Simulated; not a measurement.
# K2AuO2, BLYP: a self-consistent calculation at fixed positions

Program: an electronic-structure code (development build), plane waves with its own PAW datasets. The cell is a known structure type with other elements put in, then strained and with its atoms displaced. It was generated, and needn't be a real material.

## Input

Lengths are in Å, energies in eV and positions fractional. Keys for the starting density, mixing and convergence are left out.

```yaml
crystal:
  lattice:
    - [-0.009304, 4.301173, -0.059485]
    - [3.850114, -0.009304, -0.020809]
    - [1.954198, 2.242537, -6.899256]
  atoms:
    - { symbol: K, position: [0.664437, 0.649127, 0.690526] }
    - { symbol: K, position: [0.347062, 0.342375, 0.309047] }
    - { symbol: Au, position: [0.005447, 0.991344, 0.004859] }
    - { symbol: O, position: [0.864222, 0.864471, 0.266304] }
    - { symbol: O, position: [0.134058, 0.13571, 0.736907] }
kpoints:
  mp_grid: { grid: [5, 5, 3], shift: [0.0, 0.0, 0.5] }
magnetization:
  spin_polarized: false
scf:
  occupations: { method: fermi_dirac }
  lower_state_search: "off"
hamiltonian:
  pseudopotentials: { kind: paw }
  xc: blyp
basis:
  ecutwfc: 420
```

## Result

- Free energy: -17401.7970 eV per cell, -3480.3594 eV per atom (its zero depends on the PAW datasets)
- Energy extrapolated to zero smearing: -17401.7000 eV per cell
- Valence electrons: 49
- k-points at the start of the run: 38
- Spin: not polarised

Electrons near each atom are the smooth valence density's integral over a sphere (radii in Å: K 1.40, Au 1.40, O 0.95). The spheres may overlap, only waves up to 11 Å⁻¹ are summed, and the values aren't ionic charges.

| Atom | Electrons |
|---|---|
| K 1 | 7.83 |
| K 2 | 7.83 |
| Au 3 | 18.54 |
| O 4 | 5.69 |
| O 5 | 5.64 |

Long-wave Fourier components of the smooth valence density, as its integral over the cell times exp(-iG·r), in electrons:

| h k l | d, Å | Re | Im |
|---|---|---|---|
| 0 0 1 | 6.857 | 10.4 | -0.51 |
| 1 0 1 | 4.136 | 14.3 | -0.71 |
| 1 0 0 | 4.071 | 14.4 | -0.21 |
| 0 1 1 | 3.717 | 13.9 | 0.07 |
| 0 1 0 | 3.697 | 13.4 | 0.55 |
| 0 0 2 | 3.428 | -4.99 | -0.62 |
| 1 0 2 | 3.177 | 15.0 | -1.40 |
| 1 0 -1 | 3.089 | 14.6 | -0.55 |
| 0 1 2 | 2.960 | 14.2 | 0.36 |
| 0 1 -1 | 2.930 | 13.8 | 1.15 |
| 1 -1 0 | 2.875 | 29.5 | -1.54 |
| 1 1 1 | 2.861 | 29.4 | -0.24 |
| 1 1 2 | 2.666 | 6.61 | -0.40 |
| 1 -1 1 | 2.662 | 6.33 | -1.04 |

This state isn't known to be the ground state.
